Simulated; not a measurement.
# Sr2Ni2O4, r2SCAN with spin-orbit coupling: a self-consistent calculation at fixed positions

Program: an electronic-structure code (development build), plane waves with its own PAW datasets. The cell is strained, with displaced atoms. It was generated, and needn't be a real material.

## Input

Lengths are in Å, energies in eV and positions fractional. Keys for the starting density, mixing and convergence are left out.

```yaml
crystal:
  lattice:
    - [3.541223, 0.0017, 0.039389]
    - [1.766728, -7.901114, -0.060276]
    - [-0.043063, -0.03827, -3.898998]
  atoms:
    - { symbol: Sr, position: [0.284033, 0.341899, 0.721726] }
    - { symbol: Sr, position: [0.706745, 0.655904, 0.289231] }
    - { symbol: Ni, position: [0.056749, 0.864261, 0.766812], spin: 2, spin_axis: [-0.01104, -0.00981, -0.99989] }
    - { symbol: Ni, position: [0.958292, 0.113146, 0.25238], spin: 2, spin_axis: [-0.01104, -0.00981, -0.99989] }
    - { symbol: O, position: [0.922971, 0.094771, 0.74718] }
    - { symbol: O, position: [0.095049, 0.881024, 0.193864] }
    - { symbol: O, position: [0.201412, 0.628789, 0.76685] }
    - { symbol: O, position: [0.83452, 0.354413, 0.254452] }
kpoints:
  mp_grid: { grid: [5, 3, 5], shift: [0.5, 0.0, 0.0] }
magnetization:
  noncollinear: true
  spin_orbit: true
scf:
  occupations: { method: fermi_dirac, width: 0.0186 }
hamiltonian:
  pseudopotentials: { kind: paw_fr }
  xc: r2scan
basis:
  ecutwfc: 500
```

## Result

- Free energy: -21068.1578 eV per cell, -2633.5197 eV per atom (its zero depends on the PAW datasets)
- Energy extrapolated to zero smearing: -21068.1578 eV per cell
- Valence electrons: 80
- k-points at the start of the run: 75
- Spin: spinor wavefunctions, with every site's spin moment under 0.01 μB

Electrons near each atom are the smooth valence density's integral over a sphere (radii in Å: Sr 1.40, Ni 1.38, O 0.95). The spheres may overlap, only waves up to 11 Å⁻¹ are summed, and the values aren't ionic charges.

| Atom | Electrons |
|---|---|
| Sr 1 | 8.19 |
| Sr 2 | 8.17 |
| Ni 3 | 18.81 |
| Ni 4 | 18.17 |
| O 5 | 5.73 |
| O 6 | 5.83 |
| O 7 | 5.74 |
| O 8 | 5.71 |

Long-wave Fourier components of the smooth valence density, as its integral over the cell times exp(-iG·r), in electrons:

| h k l | d, Å | Re | Im |
|---|---|---|---|
| 0 1 0 | 7.901 | 16.1 | 1.94 |
| 0 2 0 | 3.950 | -3.90 | 0.15 |
| 0 0 1 | 3.898 | 0.91 | 0.34 |
| 0 1 1 | 3.523 | -9.86 | 1.56 |
| 0 1 -1 | 3.468 | 15.9 | 3.84 |
| 1 0 0 | 3.455 | 36.8 | -2.29 |
| 1 1 0 | 3.454 | 31.8 | 0.27 |
| 1 -1 0 | 2.939 | 15.3 | -0.24 |
| 1 2 0 | 2.938 | 14.6 | 1.80 |
| 0 2 1 | 2.803 | -16.4 | 1.24 |
| 0 2 -1 | 2.747 | 17.3 | 4.44 |
| 0 3 0 | 2.634 | -6.09 | -3.30 |
| 1 0 -1 | 2.620 | -15.9 | -1.43 |
| 1 1 -1 | 2.608 | 27.0 | 1.56 |

This state isn't known to be the ground state.
